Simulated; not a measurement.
# NiSr2N2, r2SCAN: a self-consistent calculation at fixed positions

Program: an electronic-structure code (development build), plane waves with its own PAW datasets. The cell is a known structure type with other elements put in, at an estimated volume. It was generated, and needn't be a real material.

## Input

Lengths are in Å, energies in eV and positions fractional. Keys for the starting density, mixing and convergence are left out.

```yaml
crystal:
  lattice:
    - [0.0, 3.755284, 0.0]
    - [3.755284, 0.0, 0.0]
    - [1.877642, 1.877642, -6.410011]
  atoms:
    - { symbol: Ni, position: [0.0, 0.0, 0.0] }
    - { symbol: Sr, position: [0.34681, 0.34681, 0.30638] }
    - { symbol: Sr, position: [0.65319, 0.65319, 0.69362] }
    - { symbol: "N", position: [0.14331, 0.14331, 0.71338] }
    - { symbol: "N", position: [0.85669, 0.85669, 0.28662] }
kpoints:
  mp_grid: { grid: [5, 5, 3], shift: [0.5, 0.5, 0.0] }
magnetization:
  spin_polarized: false
scf:
  occupations: { method: fermi_dirac, width: 0.0506 }
  lower_state_search: "off"
hamiltonian:
  pseudopotentials: { kind: paw }
  xc: r2scan
basis:
  ecutwfc: 500
```

## Result

- Free energy: -13727.9997 eV per cell, -2745.5999 eV per atom (its zero depends on the PAW datasets)
- Energy extrapolated to zero smearing: -13727.9786 eV per cell
- Valence electrons: 48
- k-points at the start of the run: 24
- Spin: not polarised

Electrons near each atom are the smooth valence density's integral over a sphere (radii in Å: Ni 1.38, Sr 1.40, N 1.02). The spheres may overlap, only waves up to 11 Å⁻¹ are summed, and the values aren't ionic charges.

| Atom | Electrons |
|---|---|
| Ni 1 | 18.10 |
| Sr 2 | 8.13 |
| Sr 3 | 8.13 |
| N 4 | 4.77 |
| N 5 | 4.77 |

Long-wave Fourier components of the smooth valence density, as its integral over the cell times exp(-iG·r), in electrons:

| h k l | d, Å | Re | Im |
|---|---|---|---|
| 0 0 1 | 6.410 | 9.00 | 0.00 |
| 0 1 0 | 3.604 | 13.2 | 0.00 |
| 0 1 1 | 3.604 | 13.2 | 0.00 |
| 1 0 0 | 3.604 | 13.2 | 0.00 |
| 1 0 1 | 3.604 | 13.2 | 0.00 |
| 0 0 2 | 3.205 | -0.32 | 0.00 |
| 0 1 2 | 2.821 | 15.6 | 0.00 |
| 0 1 -1 | 2.821 | 15.6 | 0.00 |
| 1 0 2 | 2.821 | 15.6 | 0.00 |
| 1 0 -1 | 2.821 | 15.6 | 0.00 |
| 1 1 1 | 2.655 | 26.8 | 0.00 |
| 1 -1 0 | 2.655 | 26.8 | 0.00 |
| 1 1 0 | 2.453 | 8.24 | 0.00 |
| 1 1 2 | 2.453 | 8.24 | 0.00 |

This state isn't known to be the ground state.
